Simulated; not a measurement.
# Cl2Ni2, PBE with spin-orbit coupling: a self-consistent calculation at fixed positions

Program: an electronic-structure code (development build), plane waves with its own PAW datasets. The cell is a known structure type with other elements put in, at an estimated volume. It was generated, and needn't be a real material.

## Input

Lengths are in Å, energies in eV and positions fractional. Keys for the starting density, mixing and convergence are left out.

```yaml
crystal:
  lattice:
    - [0.0, 5.28060284, 5.28060284]
    - [2.64030142, 0.0, 2.64030142]
    - [2.64030142, 2.64030142, 0.0]
  atoms:
    - { symbol: Cl, position: [0.0, 0.0, 0.0] }
    - { symbol: Cl, position: [0.5, 0.0, 0.0] }
    - { symbol: Ni, position: [0.25, 0.5, 0.5], spin: 2, spin_axis: [0.70711, 0.70711, 0.0] }
    - { symbol: Ni, position: [0.75, 0.5, 0.5], spin: 2, spin_axis: [0.70711, 0.70711, 0.0] }
kpoints:
  mp_grid: { grid: [3, 6, 6], shift: [0.0, 0.0, 0.0] }
magnetization:
  noncollinear: true
  spin_orbit: true
scf:
  occupations: { method: fermi_dirac, width: 0.0939 }
hamiltonian:
  pseudopotentials: { kind: paw_fr }
  xc: pbe
basis:
  ecutwfc: 420
```

## Result

- Free energy: -13838.4838 eV per cell, -3459.6209 eV per atom (its zero depends on the PAW datasets)
- Energy extrapolated to zero smearing: -13838.4234 eV per cell
- Valence electrons: 50
- k-points at the start of the run: 34
- Spin: spinor wavefunctions
- Total spin moment of the cell: about (1.4, 1.4, 0.0) μB

Electrons near each atom are the smooth valence density's integral over a sphere (radii in Å: Cl 1.28, Ni 1.38). The spheres may overlap, only waves up to 11 Å⁻¹ are summed, and the values aren't ionic charges. The spin moments are the program's own, under a smooth weight round each atom that overlaps its neighbours', so an atom can show some of a neighbour's spin and they needn't add up to the total.

| Atom | Electrons | Spin moment (x, y, z), μB |
|---|---|---|
| Cl 1 | 6.20 | 0.05, 0.05, 0.00 |
| Cl 2 | 6.20 | 0.05, 0.05, 0.00 |
| Ni 3 | 17.11 | 0.63, 0.63, 0.00 |
| Ni 4 | 17.11 | 0.63, 0.63, 0.00 |

Long-wave Fourier components of the smooth valence density, as its integral over the cell times exp(-iG·r), in electrons:

| h k l | d, Å | Re | Im |
|---|---|---|---|
| 0 0 1 | 3.049 | -20.3 | 0.00 |
| 0 1 0 | 3.049 | -20.3 | 0.00 |
| 2 0 0 | 3.049 | -20.3 | 0.00 |
| 2 1 1 | 3.049 | -20.3 | 0.00 |
| 0 1 1 | 2.640 | 31.1 | 0.00 |
| 2 0 1 | 2.640 | 31.1 | 0.00 |
| 2 1 0 | 2.640 | 31.1 | 0.00 |
| 0 1 -1 | 1.867 | 22.1 | 0.00 |
| 2 0 -1 | 1.867 | 22.1 | 0.00 |
| 2 1 2 | 1.867 | 22.1 | 0.00 |
| 2 2 1 | 1.867 | 22.1 | 0.00 |
| 2 -1 0 | 1.867 | 22.1 | 0.00 |
| 4 1 1 | 1.867 | 22.1 | 0.00 |
| 0 1 2 | 1.592 | -16.3 | 0.00 |

This state isn't known to be the ground state.
